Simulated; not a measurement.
# Ce2MnN3, a composed functional: a self-consistent calculation at fixed positions

Program: an electronic-structure code (development build), plane waves with its own PAW datasets. The cell is a slab in vacuum. It was generated, and needn't be a real material.

## Input

Lengths are in Å, energies in eV and positions fractional. Keys for the starting density, mixing and convergence are left out.

```yaml
crystal:
  lattice:
    - [5.054619, 0.0, 0.0]
    - [2.529675, -6.188871, 0.0]
    - [0.0, 0.0, 13.676905]
  atoms:
    - { symbol: Ce, position: [0.700826, 0.281337, 0.132807] }
    - { symbol: Ce, position: [0.998951, 0.718259, 0.135549] }
    - { symbol: Mn, position: [0.349482, 0.005272, 0.143341] }
    - { symbol: "N", position: [0.603296, 0.020429, 0.044088] }
    - { symbol: "N", position: [0.494357, 0.692449, 0.137146] }
    - { symbol: "N", position: [0.162469, 0.34662, 0.130633] }
kpoints:
  mp_grid: { grid: [4, 3, 1], shift: [0.0, 0.5, 0.0] }
magnetization:
  spin_polarized: false
scf:
  occupations: { method: fermi_dirac }
  lower_state_search: "off"
hamiltonian:
  pseudopotentials: { kind: paw }
  xc: { exchange: { rpw86: 0.27, b88: 0.73 }, correlation: lyp }
basis:
  ecutwfc: 420
```

## Result

- Free energy: -18278.9171 eV per cell, -3046.4862 eV per atom (its zero depends on the PAW datasets)
- Energy extrapolated to zero smearing: -18278.6683 eV per cell
- Valence electrons: 54
- k-points at the start of the run: 7
- Spin: not polarised

Electrons near each atom are the smooth valence density's integral over a sphere (radii in Å: Ce 1.40, Mn 1.40, N 1.02). The spheres may overlap, only waves up to 11 Å⁻¹ are summed, and the values aren't ionic charges.

| Atom | Electrons |
|---|---|
| Ce 1 | 9.36 |
| Ce 2 | 9.37 |
| Mn 3 | 14.87 |
| N 4 | 4.68 |
| N 5 | 4.73 |
| N 6 | 4.72 |

Long-wave Fourier components of the smooth valence density, as its integral over the cell times exp(-iG·r), in electrons:

| h k l | d, Å | Re | Im |
|---|---|---|---|
| 0 0 1 | 13.677 | 35.6 | -37.1 |
| 0 0 2 | 6.838 | -2.36 | -44.6 |
| 0 1 0 | 6.189 | 10.4 | -0.56 |
| 0 1 1 | 5.638 | 7.68 | -6.65 |
| 0 1 -1 | 5.638 | 7.52 | 5.14 |
| 1 1 0 | 4.680 | -7.70 | -2.41 |
| 1 0 0 | 4.679 | -7.80 | -4.22 |
| 0 1 2 | 4.589 | 1.40 | -8.41 |
| 0 1 -2 | 4.589 | 1.94 | 6.37 |
| 0 0 3 | 4.559 | -28.2 | -22.4 |
| 1 1 1 | 4.428 | -9.45 | 4.19 |
| 1 1 -1 | 4.428 | -1.91 | -4.77 |
| 1 0 1 | 4.427 | -10.6 | 2.80 |
| 1 0 -1 | 4.427 | -0.95 | -6.06 |

This state isn't known to be the ground state.
